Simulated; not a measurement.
# W2BiCuO8, PBE: a self-consistent calculation at fixed positions

Program: an electronic-structure code (development build), plane waves with its own PAW datasets. The cell is strained, with displaced atoms. It was generated, and needn't be a real material.

## Input

Lengths are in Å, energies in eV and positions fractional. Keys for the starting density, mixing and convergence are left out.

```yaml
crystal:
  lattice:
    - [6.190861, 0.174761, -0.020296]
    - [-1.984815, 5.731705, 0.036098]
    - [-0.241149, -2.111388, 4.322343]
  atoms:
    - { symbol: W, position: [0.043263, 0.609757, 0.387648] }
    - { symbol: W, position: [0.379093, 0.584004, 0.89739] }
    - { symbol: Bi, position: [0.710478, 0.095913, 0.644035] }
    - { symbol: Cu, position: [0.213584, 0.095415, 0.145717] }
    - { symbol: O, position: [0.170872, 0.790768, 0.179628] }
    - { symbol: O, position: [0.943277, 0.843544, 0.614652] }
    - { symbol: O, position: [0.80092, 0.368993, 0.109151] }
    - { symbol: O, position: [0.205288, 0.395056, 0.094474] }
    - { symbol: O, position: [0.494791, 0.372361, 0.646758] }
    - { symbol: O, position: [0.659256, 0.809373, 0.09436] }
    - { symbol: O, position: [0.057154, 0.406801, 0.617374] }
    - { symbol: O, position: [0.372304, 0.793414, 0.676192] }
kpoints:
  mp_grid: { grid: [3, 4, 4], shift: [0.0, 0.5, 0.5] }
magnetization:
  spin_polarized: true
scf:
  occupations: { method: gaussian, width: 0.0222 }
hamiltonian:
  pseudopotentials: { kind: paw }
  xc: pbe
basis:
  ecutwfc: 420
```

## Result

- Free energy: -44330.4484 eV per cell, -3694.2040 eV per atom (its zero depends on the PAW datasets)
- Energy extrapolated to zero smearing: -44330.4484 eV per cell
- Valence electrons: 110
- k-points at the start of the run: 24
- Spin: collinear, with every site's spin moment under 0.01 μB

Electrons near each atom are the smooth valence density's integral over a sphere (radii in Å: W 1.40, Bi 1.40, Cu 1.40, O 0.95). The spheres may overlap, only waves up to 11 Å⁻¹ are summed, and the values aren't ionic charges.

| Atom | Electrons |
|---|---|
| W 1 | 14.17 |
| W 2 | 13.82 |
| Bi 3 | 12.60 |
| Cu 4 | 18.69 |
| O 5 | 5.87 |
| O 6 | 5.82 |
| O 7 | 5.87 |
| O 8 | 5.84 |
| O 9 | 5.78 |
| O 10 | 5.76 |
| O 11 | 5.78 |
| O 12 | 5.77 |

Long-wave Fourier components of the smooth valence density, as the integral over the cell of the density times exp(-iG·r), in electrons:

| h k l | d, Å | Re | Im |
|---|---|---|---|
| 1 0 0 | 5.777 | 7.65 | -20.6 |
| 0 1 0 | 5.215 | -2.48 | 1.98 |
| 1 -1 0 | 4.814 | -5.71 | 5.06 |
| 0 1 -1 | 4.397 | 1.51 | 1.26 |
| 0 0 1 | 4.332 | 5.63 | -3.40 |
| 1 0 -1 | 3.876 | 6.04 | 2.29 |
| 1 -1 1 | 3.657 | -3.05 | -1.74 |
| 1 1 -1 | 3.360 | 17.2 | -37.2 |
| 1 1 0 | 3.327 | 1.02 | 3.97 |
| 1 0 1 | 3.163 | -21.7 | -28.8 |
| 2 -1 0 | 3.023 | -14.3 | -22.9 |
| 1 -1 -1 | 2.910 | 31.5 | 7.08 |
| 2 0 0 | 2.888 | -13.8 | -9.36 |
| 1 -2 1 | 2.849 | 17.0 | -29.3 |

This state isn't known to be the ground state.
